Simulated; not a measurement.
# I2Zn2O8H2, a composed functional: a self-consistent calculation at fixed positions

Program: an electronic-structure code (development build), plane waves with its own PAW datasets. The cell is a crystal's, with a point defect. It was generated, and needn't be a real material.

## Input

Lengths are in Å, energies in eV and positions fractional. Keys for the starting density, mixing and convergence are left out.

```yaml
crystal:
  lattice:
    - [4.673111, -0.02267, -0.017463]
    - [2.363796, -5.765076, -0.0498]
    - [0.025738, -0.046277, -6.22013]
  atoms:
    - { symbol: I, position: [0.764557, 0.391878, 0.635833] }
    - { symbol: I, position: [0.154296, 0.611788, 0.139125] }
    - { symbol: Zn, position: [0.451902, 0.99901, 0.890131] }
    - { symbol: O, position: [0.475184, 0.993736, 0.389268] }
    - { symbol: O, position: [0.69145, 0.122584, 0.651514] }
    - { symbol: O, position: [0.807977, 0.88156, 0.149163] }
    - { symbol: Zn, position: [0.039059, 0.319171, 0.432427] }
    - { symbol: O, position: [0.366168, 0.680768, 0.92389] }
    - { symbol: O, position: [0.592911, 0.314098, 0.425081] }
    - { symbol: O, position: [0.88803, 0.685669, 0.929363] }
    - { symbol: O, position: [0.211741, 0.179581, 0.143204] }
    - { symbol: O, position: [0.383591, 0.81993, 0.642774] }
    - { symbol: H, position: [0.040338, 0.324557, 0.141946] }
    - { symbol: H, position: [0.358956, 0.672559, 0.645767] }
kpoints:
  mp_grid: { grid: [4, 3, 3], shift: [0.5, 0.0, 0.5] }
magnetization:
  spin_polarized: false
scf:
  occupations: { method: fermi_dirac }
  lower_state_search: "off"
hamiltonian:
  pseudopotentials: { kind: paw }
  xc: { exchange: { rpw86: 0.6, pbe: 0.4 }, correlation: lda }
basis:
  ecutwfc: 420
```

## Result

- Free energy: -26572.7227 eV per cell, -1898.0516 eV per atom (its zero depends on the PAW datasets)
- Energy extrapolated to zero smearing: -26572.6423 eV per cell
- Valence electrons: 108
- k-points at the start of the run: 18
- Spin: not polarised

Electrons near each atom are the smooth valence density's integral over a sphere (radii in Å: I 1.40, Zn 1.40, O 0.95, H 0.66). The spheres may overlap, only waves up to 11 Å⁻¹ are summed, and the values aren't ionic charges.

| Atom | Electrons |
|---|---|
| I 1 | 17.25 |
| I 2 | 16.36 |
| Zn 3 | 11.32 |
| O 4 | 5.31 |
| O 5 | 5.72 |
| O 6 | 5.68 |
| Zn 7 | 13.45 |
| O 8 | 5.82 |
| O 9 | 5.90 |
| O 10 | 5.86 |
| O 11 | 5.87 |
| O 12 | 5.78 |
| H 13 | 1.19 |
| H 14 | 1.10 |

Long-wave Fourier components of the smooth valence density, as its integral over the cell times exp(-iG·r), in electrons:

| h k l | d, Å | Re | Im |
|---|---|---|---|
| 0 0 1 | 6.220 | -1.03 | 1.23 |
| 0 1 0 | 5.753 | -4.73 | -4.08 |
| 1 1 0 | 4.344 | -9.75 | -5.45 |
| 1 0 0 | 4.315 | -2.90 | -0.88 |
| 0 1 1 | 4.254 | 5.21 | 32.0 |
| 0 1 -1 | 4.193 | 6.09 | 24.9 |
| 1 1 1 | 3.583 | 5.29 | 27.7 |
| 1 0 1 | 3.548 | -12.8 | -31.8 |
| 1 0 -1 | 3.542 | 16.7 | -0.88 |
| 1 1 -1 | 3.540 | -26.3 | 7.49 |
| 0 0 2 | 3.110 | 7.83 | -8.73 |
| 1 2 0 | 2.978 | -32.2 | 1.75 |
| 1 -1 0 | 2.951 | -31.4 | 1.90 |
| 0 2 0 | 2.877 | -3.51 | 3.36 |

This state isn't known to be the ground state.
